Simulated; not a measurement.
# Ag4S4Hg2, r2SCAN: a self-consistent calculation at fixed positions

Program: an electronic-structure code (development build), plane waves with its own PAW datasets. The cell is a crystal's, with a point defect. It was generated, and needn't be a real material.

## Input

Lengths are in Å, energies in eV and positions fractional. Keys for the starting density, mixing and convergence are left out.

```yaml
crystal:
  lattice:
    - [3.90875, 0.049492, 0.08899]
    - [0.09808, 7.923183, 0.0412]
    - [-1.736107, 0.008634, 6.583204]
  atoms:
    - { symbol: Ag, position: [0.612432, 0.154392, 0.402605] }
    - { symbol: Ag, position: [0.37891, 0.639314, 0.079808] }
    - { symbol: Ag, position: [0.346505, 0.835941, 0.593506] }
    - { symbol: S, position: [0.654552, 0.351984, 0.912582] }
    - { symbol: Hg, position: [0.995405, 0.005909, 0.007573] }
    - { symbol: Hg, position: [0.017328, 0.505963, 0.51244] }
    - { symbol: S, position: [0.160683, 0.366867, 0.233927] }
    - { symbol: Ag, position: [0.812326, 0.868483, 0.269093] }
    - { symbol: S, position: [0.775572, 0.644509, 0.749042] }
    - { symbol: S, position: [0.221961, 0.11044, 0.714811] }
kpoints:
  mp_grid: { grid: [5, 3, 3], shift: [0.0, 0.5, 0.0] }
magnetization:
  spin_polarized: false
scf:
  occupations: { method: gaussian, width: 0.0159 }
  lower_state_search: "off"
hamiltonian:
  pseudopotentials: { kind: paw }
  xc: r2scan
basis:
  ecutwfc: 500
```

## Result

- Free energy: -61691.1084 eV per cell, -6169.1108 eV per atom (its zero depends on the PAW datasets)
- Energy extrapolated to zero smearing: -61691.1080 eV per cell
- Valence electrons: 140
- k-points at the start of the run: 23
- Spin: not polarised

Electrons near each atom are the smooth valence density's integral over a sphere (radii in Å: Ag 1.40, S 1.32, Hg 1.40). The spheres may overlap, only waves up to 11 Å⁻¹ are summed, and the values aren't ionic charges.

| Atom | Electrons |
|---|---|
| Ag 1 | 17.98 |
| Ag 2 | 17.93 |
| Ag 3 | 18.21 |
| S 4 | 5.01 |
| Hg 5 | 18.69 |
| Hg 6 | 18.71 |
| S 7 | 5.30 |
| Ag 8 | 18.28 |
| S 9 | 5.42 |
| S 10 | 5.25 |

Long-wave Fourier components of the smooth valence density, as its integral over the cell times exp(-iG·r), in electrons:

| h k l | d, Å | Re | Im |
|---|---|---|---|
| 0 1 0 | 7.921 | 13.9 | 19.8 |
| 0 0 1 | 6.621 | -11.7 | -17.6 |
| 0 1 1 | 5.103 | 5.24 | -1.61 |
| 0 1 -1 | 5.057 | 4.79 | 11.3 |
| 0 2 0 | 3.961 | 12.1 | -2.79 |
| 1 0 0 | 3.801 | 6.04 | -0.34 |
| 1 0 -1 | 3.688 | -11.4 | -3.34 |
| 1 1 0 | 3.463 | 11.0 | 10.2 |
| 0 2 1 | 3.413 | 7.25 | -7.84 |
| 1 -1 0 | 3.392 | -10.5 | 13.4 |
| 0 2 -1 | 3.385 | 5.86 | -10.9 |
| 1 1 -1 | 3.370 | 5.68 | -5.16 |
| 1 -1 -1 | 3.318 | 28.1 | 22.5 |
| 0 0 2 | 3.310 | 23.2 | -10.7 |

This state isn't known to be the ground state.
